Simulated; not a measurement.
# F4Sn, a composed functional: a self-consistent calculation at fixed positions

Program: an electronic-structure code (development build), plane waves with its own PAW datasets. The cell is a known structure type with other elements put in, at an estimated volume, with no exact symmetry. It was generated, and needn't be a real material.

## Input

Lengths are in Å, energies in eV and positions fractional. Keys for the starting density, mixing and convergence are left out.

```yaml
crystal:
  lattice:
    - [-2.98055232, 2.90927852, 2.99677835]
    - [2.90360638, -2.90541835, 2.91597325]
    - [3.01333548, 2.93820253, -2.99291818]
  atoms:
    - { symbol: F, position: [0.339789, 0.331685, 0.353276] }
    - { symbol: F, position: [0.645135, 0.007701, 0.984644] }
    - { symbol: F, position: [0.97745, 0.992864, 0.630885] }
    - { symbol: F, position: [0.009968, 0.644907, 0.996098] }
    - { symbol: Sn, position: [0.995353, 0.996549, 0.985206] }
kpoints:
  mp_grid: { grid: [4, 4, 4], shift: [0.5, 0.0, 0.0] }
magnetization:
  spin_polarized: false
scf:
  occupations: { method: methfessel_paxton, width: 0.061 }
  lower_state_search: "off"
hamiltonian:
  pseudopotentials: { kind: paw }
  xc: { exchange: { b88: 0.31, slater: 0.69 }, correlation: pbe }
basis:
  ecutwfc: 420
```

## Result

- Free energy: -9059.4006 eV per cell, -1811.8801 eV per atom (its zero depends on the PAW datasets)
- Energy extrapolated to zero smearing: -9059.4006 eV per cell
- Valence electrons: 42
- k-points at the start of the run: 32
- Spin: not polarised

Electrons near each atom are the smooth valence density's integral over a sphere (radii in Å: F 0.96, Sn 1.40). The spheres may overlap, only waves up to 11 Å⁻¹ are summed, and the values aren't ionic charges.

| Atom | Electrons |
|---|---|
| F 1 | 6.76 |
| F 2 | 6.74 |
| F 3 | 6.75 |
| F 4 | 6.74 |
| Sn 5 | 13.83 |

Long-wave Fourier components of the smooth valence density, as its integral over the cell times exp(-iG·r), in electrons:

| h k l | d, Å | Re | Im |
|---|---|---|---|
| 1 0 -1 | 4.237 | 15.5 | -0.48 |
| 0 0 1 | 4.182 | 14.2 | 1.27 |
| 1 0 0 | 4.160 | 15.1 | 0.44 |
| 0 1 -1 | 4.154 | 14.4 | -0.48 |
| 1 -1 0 | 4.135 | 14.0 | 0.42 |
| 0 1 0 | 4.128 | 15.3 | -0.31 |
| 1 -1 -1 | 2.958 | -5.14 | -0.04 |
| 1 1 -1 | 2.956 | -2.70 | -0.57 |
| 1 -1 1 | 2.924 | -6.95 | -0.14 |
| 1 0 -2 | 2.440 | 5.04 | 11.0 |
| 1 1 -2 | 2.434 | 5.68 | 13.2 |
| 2 0 -1 | 2.427 | 5.46 | -14.0 |
| 2 -1 -1 | 2.422 | 4.26 | -12.3 |
| 0 1 -2 | 2.414 | 4.55 | 9.85 |

This state isn't known to be the ground state.
